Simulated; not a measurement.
# PbO3Cr, ωPBEh: a self-consistent calculation at fixed positions

Program: an electronic-structure code (development build), plane waves with its own PAW datasets. The cell is a known structure type with other elements put in, at an estimated volume. It was generated, and needn't be a real material.

## Input

Lengths are in Å, energies in eV and positions fractional. Keys for the starting density, mixing and convergence are left out.

```yaml
crystal:
  lattice:
    - [2.906993, 2.910448, 0.0]
    - [2.906993, -2.910448, 0.0]
    - [0.0, 0.0, -4.080649]
  atoms:
    - { symbol: Pb, position: [0.0, 0.0, 0.0] }
    - { symbol: O, position: [0.482, 0.038, 0.5] }
    - { symbol: O, position: [0.962, 0.518, 0.5] }
    - { symbol: O, position: [0.48, 0.52, 0.0] }
    - { symbol: Cr, position: [0.469, 0.531, 0.5], spin: 3.0 }
kpoints:
  mp_grid: { grid: [3, 3, 3], shift: [0, 0, 0] }
magnetization:
  spin_polarized: true
scf:
  occupations: { method: fermi_dirac }
hamiltonian:
  pseudopotentials: { kind: paw }
  xc: wpbeh
basis:
  ecutwfc: 420
```

## Result

The hybrid ran on the mesh above. Its free energy and density were then corrected to a 5×5×5 mesh, by adding the change that a PBE run showed between the two meshes.

- Free energy: -16976.4087 eV per cell, -3395.2817 eV per atom (its zero depends on the PAW datasets)
- Valence electrons: 46
- k-points at the start of the run: 8
- Spin: collinear
- Total spin moment of the cell: about 2.0 μB

Electrons near each atom are the smooth valence density's integral over a sphere (radii in Å: Pb 1.40, O 0.95, Cr 1.40). The spheres may overlap, only waves up to 11 Å⁻¹ are summed, and the values aren't ionic charges. The spin moments are the program's own, from other spheres that don't overlap.

| Atom | Electrons | Spin moment, μB |
|---|---|---|
| Pb 1 | 11.64 | -0.02 |
| O 2 | 5.60 | -0.11 |
| O 3 | 5.60 | -0.11 |
| O 4 | 5.54 | -0.46 |
| Cr 5 | 13.48 | 2.31 |

Long-wave Fourier components of the smooth valence density, as its integral over the cell times exp(-iG·r), in electrons:

| h k l | d, Å | Re | Im |
|---|---|---|---|
| 1 0 0 | 4.114 | -6.27 | -2.07 |
| 0 1 0 | 4.114 | -6.27 | 2.07 |
| 0 0 1 | 4.081 | -6.62 | 0.00 |
| 1 -1 0 | 2.910 | 11.3 | 1.43 |
| 1 1 0 | 2.907 | 11.8 | 0.00 |
| 0 1 1 | 2.897 | 11.7 | -0.64 |
| 0 1 -1 | 2.897 | 11.7 | -0.64 |
| 1 0 1 | 2.897 | 11.7 | 0.64 |
| 1 0 -1 | 2.897 | 11.7 | 0.64 |
| 1 -1 1 | 2.369 | 8.93 | 0.52 |
| 1 -1 -1 | 2.369 | 8.93 | 0.52 |
| 1 1 1 | 2.368 | 8.96 | 0.00 |
| 1 1 -1 | 2.368 | 8.96 | 0.00 |
| 2 0 0 | 2.057 | 19.6 | 5.47 |

A later search on this cell and these settings reached a state 1.4 meV per atom lower, so the state above isn't the ground state. A hybrid can settle in a wrong state on a partly filled d or f shell, so these values are doubtful.
